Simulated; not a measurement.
# Bi2YbMg2, PBE: a self-consistent calculation at fixed positions

Program: an electronic-structure code (development build), plane waves with its own PAW datasets. The cell is a known structure type with other elements put in, at an estimated volume. It was generated, and needn't be a real material.

## Input

Lengths are in Å, energies in eV and positions fractional. Keys for the starting density, mixing and convergence are left out.

```yaml
crystal:
  lattice:
    - [4.738551, 0.0, 0.0]
    - [-2.369276, 4.103708, 0.0]
    - [0.0, 0.0, 7.683587]
  atoms:
    - { symbol: Bi, position: [0.6667, 0.3333, 0.24529] }
    - { symbol: Bi, position: [0.3333, 0.6667, 0.75471] }
    - { symbol: Yb, position: [0.0, 0.0, 0.0] }
    - { symbol: Mg, position: [0.6667, 0.3333, 0.6317] }
    - { symbol: Mg, position: [0.3333, 0.6667, 0.3683] }
kpoints:
  mp_grid: { grid: [5, 5, 3], shift: [0.0, 0.0, 0.5] }
magnetization:
  spin_polarized: false
scf:
  occupations: { method: fermi_dirac }
  lower_state_search: "off"
hamiltonian:
  pseudopotentials: { kind: paw }
  xc: pbe
basis:
  ecutwfc: 420
```

## Result

- Free energy: -42438.1867 eV per cell, -8487.6373 eV per atom (its zero depends on the PAW datasets)
- Energy extrapolated to zero smearing: -42438.1480 eV per cell
- Valence electrons: 74
- k-points at the start of the run: 24
- Spin: not polarised

Electrons near each atom are the smooth valence density's integral over a sphere (radii in Å: Bi 1.40, Yb 1.40, Mg 1.40). The spheres may overlap, only waves up to 11 Å⁻¹ are summed, and the values aren't ionic charges.

| Atom | Electrons |
|---|---|
| Bi 1 | 13.06 |
| Bi 2 | 13.06 |
| Yb 3 | 21.98 |
| Mg 4 | 8.89 |
| Mg 5 | 8.89 |

Long-wave Fourier components of the smooth valence density, as its integral over the cell times exp(-iG·r), in electrons:

| h k l | d, Å | Re | Im |
|---|---|---|---|
| 0 0 1 | 7.684 | 10.5 | 0.00 |
| 1 0 0 | 4.104 | 0.63 | 0.00 |
| 0 1 0 | 4.104 | 0.63 | 0.00 |
| 1 -1 0 | 4.104 | 0.61 | 0.00 |
| 0 0 2 | 3.842 | -2.67 | 0.00 |
| 1 0 1 | 3.620 | 29.7 | 0.00 |
| 1 0 -1 | 3.620 | 16.2 | 0.00 |
| 0 1 1 | 3.620 | 16.2 | 0.00 |
| 0 1 -1 | 3.620 | 29.7 | 0.00 |
| 1 -1 1 | 3.620 | 16.2 | 0.00 |
| 1 -1 -1 | 3.620 | 29.7 | 0.00 |
| 0 1 2 | 2.805 | 11.1 | 0.00 |
| 0 1 -2 | 2.805 | 36.2 | 0.00 |
| 1 0 2 | 2.805 | 36.2 | 0.00 |

This state isn't known to be the ground state.
